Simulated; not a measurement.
# BeSe, a composed functional: a self-consistent calculation at fixed positions

Program: an electronic-structure code (development build), plane waves with its own PAW datasets. The cell is a known structure type with other elements put in, at an estimated volume. It was generated, and needn't be a real material.

## Input

Lengths are in Å, energies in eV and positions fractional. Keys for the starting density, mixing and convergence are left out.

```yaml
crystal:
  lattice:
    - [0.0, 2.598311, 2.598311]
    - [2.598311, 0.0, 2.598311]
    - [2.598311, 2.598311, 0.0]
  atoms:
    - { symbol: Be, position: [0.0, 0.0, 0.0] }
    - { symbol: Se, position: [0.25, 0.25, 0.25] }
kpoints:
  mp_grid: { grid: [6, 6, 6], shift: [0.0, 0.0, 0.0] }
magnetization:
  spin_polarized: false
scf:
  occupations: { method: fermi_dirac, width: 0.1255 }
  lower_state_search: "off"
hamiltonian:
  pseudopotentials: { kind: paw }
  xc: { exchange: { b88: 0.7, rpbe: 0.3 }, correlation: pbesol }
basis:
  ecutwfc: 420
```

## Result

- Free energy: -5580.5720 eV per cell, -2790.2860 eV per atom (its zero depends on the PAW datasets)
- Energy extrapolated to zero smearing: -5580.5720 eV per cell
- Valence electrons: 18
- k-points at the start of the run: 16
- Spin: not polarised

Electrons near each atom are the smooth valence density's integral over a sphere (radii in Å: Be 1.31, Se 1.40). The spheres may overlap, only waves up to 11 Å⁻¹ are summed, and the values aren't ionic charges.

| Atom | Electrons |
|---|---|
| Be 1 | 2.06 |
| Se 2 | 15.22 |

Long-wave Fourier components of the smooth valence density, as its integral over the cell times exp(-iG·r), in electrons:

| h k l | d, Å | Re | Im |
|---|---|---|---|
| 0 0 1 | 3.000 | 0.54 | -10.9 |
| 0 1 0 | 3.000 | 0.54 | -10.9 |
| 1 0 0 | 3.000 | 0.54 | -10.9 |
| 1 1 1 | 3.000 | 0.54 | 10.9 |
| 0 1 1 | 2.598 | -9.53 | 0.00 |
| 1 0 1 | 2.598 | -9.53 | 0.00 |
| 1 1 0 | 2.598 | -9.53 | 0.00 |
| 1 2 1 | 1.837 | 7.10 | 0.00 |
| 2 1 1 | 1.837 | 7.10 | 0.00 |
| 0 1 -1 | 1.837 | 7.10 | 0.00 |
| 1 0 -1 | 1.837 | 7.10 | 0.00 |
| 1 1 2 | 1.837 | 7.10 | 0.00 |
| 1 -1 0 | 1.837 | 7.10 | 0.00 |
| 0 1 2 | 1.567 | -0.11 | 5.87 |

This state isn't known to be the ground state.
